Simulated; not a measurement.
# Rb2O4H6, PBEsol: a self-consistent calculation at fixed positions

Program: an electronic-structure code (development build), plane waves with its own PAW datasets. The cell is a known structure type with other elements put in, at an estimated volume, with no exact symmetry. It was generated, and needn't be a real material.

## Input

Lengths are in Å, energies in eV and positions fractional. Keys for the starting density, mixing and convergence are left out.

```yaml
crystal:
  lattice:
    - [0.03700378, 4.23441846, -0.04374712]
    - [4.10049974, 0.03700378, -0.04568412]
    - [2.14938735, 2.21292802, -7.32290855]
  atoms:
    - { symbol: Rb, position: [0.897443, 0.139657, 0.740155] }
    - { symbol: Rb, position: [0.142367, 0.848492, 0.239583] }
    - { symbol: O, position: [0.720989, 0.427799, 0.088114] }
    - { symbol: O, position: [0.434602, 0.70737, 0.598182] }
    - { symbol: O, position: [0.282977, 0.529448, 0.905322] }
    - { symbol: O, position: [0.523158, 0.295817, 0.409019] }
    - { symbol: H, position: [0.613452, 0.377246, 0.233113] }
    - { symbol: H, position: [0.414658, 0.647399, 0.743086] }
    - { symbol: H, position: [0.464302, 0.506324, 0.99468] }
    - { symbol: H, position: [0.455466, 0.972863, 0.497651] }
    - { symbol: H, position: [0.006595, 0.521103, 0.003172] }
    - { symbol: H, position: [0.488661, 0.506946, 0.499976] }
kpoints:
  mp_grid: { grid: [5, 5, 3], shift: [0.5, 0.0, 0.5] }
magnetization:
  spin_polarized: false
scf:
  occupations: { method: fermi_dirac }
  lower_state_search: "off"
hamiltonian:
  pseudopotentials: { kind: paw }
  xc: pbesol
basis:
  ecutwfc: 420
```

## Result

- Free energy: -8774.8837 eV per cell, -731.2403 eV per atom (its zero depends on the PAW datasets)
- Energy extrapolated to zero smearing: -8774.8837 eV per cell
- Valence electrons: 48
- k-points at the start of the run: 38
- Spin: not polarised

Electrons near each atom are the smooth valence density's integral over a sphere (radii in Å: Rb 1.40, O 0.95, H 0.66). The spheres may overlap, only waves up to 11 Å⁻¹ are summed, and the values aren't ionic charges.

| Atom | Electrons |
|---|---|
| Rb 1 | 7.46 |
| Rb 2 | 7.46 |
| O 3 | 5.86 |
| O 4 | 5.93 |
| O 5 | 5.87 |
| O 6 | 5.78 |
| H 7 | 0.97 |
| H 8 | 1.00 |
| H 9 | 0.73 |
| H 10 | 0.84 |
| H 11 | 0.84 |
| H 12 | 0.74 |

Long-wave Fourier components of the smooth valence density, as its integral over the cell times exp(-iG·r), in electrons:

| h k l | d, Å | Re | Im |
|---|---|---|---|
| 0 0 1 | 7.276 | 0.19 | 0.37 |
| 1 0 1 | 4.087 | 8.06 | 1.69 |
| 1 0 0 | 4.042 | -6.36 | -2.58 |
| 0 1 1 | 3.969 | -6.71 | -0.53 |
| 0 1 0 | 3.923 | -8.05 | -0.84 |
| 0 0 2 | 3.638 | -0.99 | -1.45 |
| 1 0 2 | 3.223 | -4.73 | -0.64 |
| 0 1 2 | 3.165 | -4.51 | -2.20 |
| 1 0 -1 | 3.157 | 5.85 | 0.17 |
| 0 1 -1 | 3.098 | -5.74 | -0.52 |
| 1 1 1 | 2.971 | 1.22 | 0.26 |
| 1 -1 0 | 2.920 | -1.89 | 0.40 |
| 1 1 2 | 2.780 | -18.4 | -1.49 |
| 1 1 0 | 2.722 | 16.7 | 0.27 |

This state isn't known to be the ground state.
